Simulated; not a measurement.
# HoClO4Bi2, PBE: a self-consistent calculation at fixed positions

Program: an electronic-structure code (development build), plane waves with its own PAW datasets. The cell is strained, with displaced atoms. It was generated, and needn't be a real material.

## Input

Lengths are in Å, energies in eV and positions fractional. Keys for the starting density, mixing and convergence are left out.

```yaml
crystal:
  lattice:
    - [3.749016, 0.034379, -0.034796]
    - [0.034379, 3.860497, 0.031589]
    - [-0.080316, 0.072914, 9.022862]
  atoms:
    - { symbol: Ho, position: [0.995106, 0.932429, 0.014134] }
    - { symbol: Cl, position: [0.983028, 0.953103, 0.49916] }
    - { symbol: O, position: [0.497487, 0.018859, 0.824823] }
    - { symbol: O, position: [0.967082, 0.459088, 0.86346] }
    - { symbol: O, position: [0.527534, 0.003516, 0.162304] }
    - { symbol: O, position: [0.012997, 0.502915, 0.17371] }
    - { symbol: Bi, position: [0.512515, 0.543578, 0.717774] }
    - { symbol: Bi, position: [0.507939, 0.540492, 0.293126] }
kpoints:
  mp_grid: { grid: [5, 5, 2], shift: [0.5, 0.0, 0.5] }
magnetization:
  spin_polarized: false
scf:
  occupations: { method: fermi_dirac }
  lower_state_search: "off"
hamiltonian:
  pseudopotentials: { kind: paw }
  xc: pbe
basis:
  ecutwfc: 420
```

## Result

- Free energy: -39463.2300 eV per cell, -4932.9038 eV per atom (its zero depends on the PAW datasets)
- Energy extrapolated to zero smearing: -39462.8840 eV per cell
- Valence electrons: 82
- k-points at the start of the run: 25
- Spin: not polarised

Electrons near each atom are the smooth valence density's integral over a sphere (radii in Å: Ho 1.40, Cl 1.28, O 0.95, Bi 1.40). The spheres may overlap, only waves up to 11 Å⁻¹ are summed, and the values aren't ionic charges.

| Atom | Electrons |
|---|---|
| Ho 1 | 19.01 |
| Cl 2 | 6.22 |
| O 3 | 5.69 |
| O 4 | 5.66 |
| O 5 | 5.71 |
| O 6 | 5.74 |
| Bi 7 | 12.83 |
| Bi 8 | 12.83 |

Long-wave Fourier components of the smooth valence density, as the integral over the cell of the density times exp(-iG·r), in electrons:

| h k l | d, Å | Re | Im |
|---|---|---|---|
| 0 0 1 | 9.021 | 18.9 | -2.07 |
| 0 0 2 | 4.510 | -6.90 | -1.10 |
| 0 1 0 | 3.860 | 0.12 | 10.9 |
| 1 0 0 | 3.748 | 0.92 | 3.59 |
| 0 1 1 | 3.570 | 15.0 | 2.30 |
| 0 1 -1 | 3.527 | 11.3 | 3.04 |
| 1 0 -1 | 3.484 | 16.1 | 3.09 |
| 1 0 1 | 3.439 | 15.0 | -1.82 |
| 0 0 3 | 3.007 | 2.46 | -2.74 |
| 0 1 2 | 2.957 | 29.4 | -0.70 |
| 1 0 -2 | 2.909 | 31.6 | 1.91 |
| 0 1 -2 | 2.909 | 24.3 | 7.38 |
| 1 0 2 | 2.857 | 30.3 | -2.50 |
| 1 1 0 | 2.714 | 11.1 | 2.03 |

This state isn't known to be the ground state. Spin polarisation was switched off, and a magnetic state may lie much lower.
